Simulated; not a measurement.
# AgCl, PBE: a self-consistent calculation at fixed positions

Program: an electronic-structure code (development build), plane waves with its own PAW datasets. The cell is a known structure type with other elements put in, then strained and with its atoms displaced. It was generated, and needn't be a real material.

## Input

Lengths are in Å, energies in eV and positions fractional. Keys for the starting density, mixing and convergence are left out.

```yaml
crystal:
  lattice:
    - [0.001505, 2.850753, 2.841038]
    - [2.79971, -0.012485, 2.855028]
    - [2.755219, 2.820252, 0.032006]
  atoms:
    - { symbol: Ag, position: [0.916347, 0.033504, 0.977711] }
    - { symbol: Cl, position: [0.260802, 0.242588, 0.199975] }
kpoints:
  mp_grid: { grid: [6, 6, 6], shift: [0.5, 0.5, 0.0] }
magnetization:
  spin_polarized: false
scf:
  occupations: { method: fermi_dirac }
  lower_state_search: "off"
hamiltonian:
  pseudopotentials: { kind: paw }
  xc: pbe
basis:
  ecutwfc: 420
```

## Result

- Free energy: -8670.2784 eV per cell, -4335.1392 eV per atom (its zero depends on the PAW datasets)
- Energy extrapolated to zero smearing: -8670.2784 eV per cell
- Valence electrons: 26
- k-points at the start of the run: 108
- Spin: not polarised

Electrons near each atom are the smooth valence density's integral over a sphere (radii in Å: Ag 1.40, Cl 1.28). The spheres may overlap, only waves up to 11 Å⁻¹ are summed, and the values aren't ionic charges.

| Atom | Electrons |
|---|---|
| Ag 1 | 18.27 |
| Cl 2 | 6.47 |

Long-wave Fourier components of the smooth valence density, as its integral over the cell times exp(-iG·r), in electrons:

| h k l | d, Å | Re | Im |
|---|---|---|---|
| 0 1 0 | 3.280 | 13.3 | -6.74 |
| 1 1 1 | 3.260 | 10.9 | 9.61 |
| 1 0 0 | 3.257 | 11.3 | 2.85 |
| 0 0 1 | 3.211 | 14.3 | -1.80 |
| 1 0 1 | 2.841 | 6.42 | 6.74 |
| 1 1 0 | 2.832 | 8.32 | 3.85 |
| 0 1 1 | 2.776 | 9.01 | -1.96 |
| 2 1 1 | 2.012 | 6.12 | 7.42 |
| 1 -1 0 | 2.001 | 7.65 | 5.54 |
| 0 1 -1 | 1.999 | 9.22 | -3.25 |
| 1 2 1 | 1.999 | 9.45 | 2.49 |
| 1 1 2 | 1.971 | 7.90 | 5.37 |
| 1 0 -1 | 1.966 | 8.87 | 2.64 |
| 2 0 1 | 1.717 | 2.33 | 6.89 |

This state isn't known to be the ground state.
